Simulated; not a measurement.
# CB2TbNi2, r2SCAN with spin-orbit coupling: a self-consistent calculation at fixed positions

Program: an electronic-structure code (development build), plane waves with its own PAW datasets. The cell matches entry 1521228 of the Crystallography Open Database, at 0.973 times its volume per atom.

## Input

Lengths are in Å, energies in eV and positions fractional. Keys for the starting density, mixing and convergence are left out.

```yaml
crystal:
  lattice:
    - [0.0, 3.515322, 0.0]
    - [3.515322, 0.0, 0.0]
    - [1.757661, 1.757661, -5.176726]
  atoms:
    - { symbol: C, position: [0.0, 0.0, 0.0] }
    - { symbol: B, position: [0.1425, 0.1425, 0.715] }
    - { symbol: B, position: [0.8575, 0.8575, 0.285] }
    - { symbol: Tb, position: [0.5, 0.5, 0.0], spin: 6, spin_axis: [0.30314, -0.22628, -0.92569] }
    - { symbol: Ni, position: [0.75, 0.25, 0.5], spin: 2, spin_axis: [0.30314, -0.22628, -0.92569] }
    - { symbol: Ni, position: [0.25, 0.75, 0.5], spin: 2, spin_axis: [0.30314, -0.22628, -0.92569] }
kpoints:
  mp_grid: { grid: [5, 5, 4], shift: [0.5, 0.5, 0.5] }
magnetization:
  noncollinear: true
  spin_orbit: true
scf:
  occupations: { method: gaussian, width: 0.0618 }
hamiltonian:
  pseudopotentials: { kind: paw_fr }
  xc: r2scan
basis:
  ecutwfc: 500
```

## Result

- Free energy: -22192.9447 eV per cell, -3698.8241 eV per atom (its zero depends on the PAW datasets)
- Energy extrapolated to zero smearing: -22192.9427 eV per cell
- Valence electrons: 65
- k-points at the start of the run: 50
- Spin: spinor wavefunctions
- Total spin moment of the cell: about (1.9, -1.4, -5.8) μB

Electrons near each atom are the smooth valence density's integral over a sphere (radii in Å: C 1.06, B 1.15, Tb 1.40, Ni 1.38). The spheres may overlap, only waves up to 11 Å⁻¹ are summed, and the values aren't ionic charges. The spin moments are the program's own, under a smooth weight round each atom that overlaps its neighbours', so an atom can show some of a neighbour's spin and they needn't add up to the total.

| Atom | Electrons | Spin moment (x, y, z), μB |
|---|---|---|
| C 1 | 4.34 | 0.01, -0.01, -0.02 |
| B 2 | 3.48 | 0.00, 0.00, 0.00 |
| B 3 | 3.48 | 0.00, 0.00, 0.00 |
| Tb 4 | 16.89 | 1.75, -1.31, -5.35 |
| Ni 5 | 18.27 | 0.05, -0.04, -0.14 |
| Ni 6 | 18.27 | 0.05, -0.04, -0.14 |

Long-wave Fourier components of the smooth valence density, as its integral over the cell times exp(-iG·r), in electrons:

| h k l | d, Å | Re | Im |
|---|---|---|---|
| 0 0 1 | 5.177 | -14.6 | 0.00 |
| 0 1 0 | 3.329 | -7.71 | 0.00 |
| 0 1 1 | 3.329 | -7.71 | 0.00 |
| 1 0 0 | 3.329 | -7.71 | 0.00 |
| 1 0 1 | 3.329 | -7.71 | 0.00 |
| 0 0 2 | 2.588 | 35.4 | 0.00 |
| 1 1 1 | 2.486 | -10.9 | 0.00 |
| 1 -1 0 | 2.486 | -10.9 | 0.00 |
| 0 1 2 | 2.463 | -9.44 | 0.00 |
| 0 1 -1 | 2.463 | -9.43 | 0.00 |
| 1 0 2 | 2.463 | -9.42 | 0.00 |
| 1 0 -1 | 2.463 | -9.42 | 0.00 |
| 1 1 0 | 2.241 | 32.9 | 0.00 |
| 1 1 2 | 2.241 | 32.9 | 0.00 |

A later search on this cell and these settings reached a lower state, so the state above isn't the ground state. An open f shell has many self-consistent states, and a run often ends in a higher one.
